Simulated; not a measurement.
# Pb2Pd4, a composed functional: a self-consistent calculation at fixed positions

Program: an electronic-structure code (development build), plane waves with its own PAW datasets. The cell is a known structure type with other elements put in, at an estimated volume. It was generated, and needn't be a real material.

## Input

Lengths are in Å, energies in eV and positions fractional. Keys for the starting density, mixing and convergence are left out.

```yaml
crystal:
  lattice:
    - [0.0, 3.784702, 3.784702]
    - [3.784702, 0.0, 3.784702]
    - [3.784702, 3.784702, 0.0]
  atoms:
    - { symbol: Pb, position: [0.0, 0.0, 0.0] }
    - { symbol: Pb, position: [0.25, 0.25, 0.25] }
    - { symbol: Pd, position: [0.625, 0.625, 0.625] }
    - { symbol: Pd, position: [0.125, 0.625, 0.625] }
    - { symbol: Pd, position: [0.625, 0.625, 0.125] }
    - { symbol: Pd, position: [0.625, 0.125, 0.625] }
kpoints:
  mp_grid: { grid: [4, 4, 4], shift: [0.0, 0.0, 0.0] }
magnetization:
  spin_polarized: false
scf:
  occupations: { method: fermi_dirac }
  lower_state_search: "off"
hamiltonian:
  pseudopotentials: { kind: paw }
  xc: { exchange: { rpbe: 0.18, b88: 0.82 }, correlation: lyp }
basis:
  ecutwfc: 420
```

## Result

- Free energy: -51802.2460 eV per cell, -8633.7077 eV per atom (its zero depends on the PAW datasets)
- Energy extrapolated to zero smearing: -51802.1820 eV per cell
- Valence electrons: 100
- k-points at the start of the run: 8
- Spin: not polarised

Electrons near each atom are the smooth valence density's integral over a sphere (radii in Å: Pb 1.40, Pd 1.40). The spheres may overlap, only waves up to 11 Å⁻¹ are summed, and the values aren't ionic charges.

| Atom | Electrons |
|---|---|
| Pb 1 | 12.01 |
| Pb 2 | 12.01 |
| Pd 3 | 17.42 |
| Pd 4 | 17.42 |
| Pd 5 | 17.42 |
| Pd 6 | 17.42 |

Long-wave Fourier components of the smooth valence density, as the integral over the cell of the density times exp(-iG·r), in electrons:

| h k l | d, Å | Re | Im |
|---|---|---|---|
| 0 1 0 | 4.370 | -10.5 | 10.5 |
| 1 0 0 | 4.370 | -10.5 | 10.5 |
| 1 1 1 | 4.370 | -10.5 | -10.5 |
| 0 0 1 | 4.370 | -10.5 | 10.5 |
| 1 1 2 | 2.676 | 13.1 | 0.00 |
| 1 2 1 | 2.676 | 13.1 | 0.00 |
| 1 -1 0 | 2.676 | 13.1 | 0.00 |
| 2 1 1 | 2.676 | 13.1 | 0.00 |
| 0 1 -1 | 2.676 | 13.1 | 0.00 |
| 1 0 -1 | 2.676 | 13.1 | 0.00 |
| 0 1 2 | 2.282 | 17.9 | 17.9 |
| 0 2 1 | 2.282 | 17.9 | 17.9 |
| 1 0 2 | 2.282 | 17.9 | 17.9 |
| 1 2 2 | 2.282 | 17.9 | -17.9 |

This state isn't known to be the ground state.
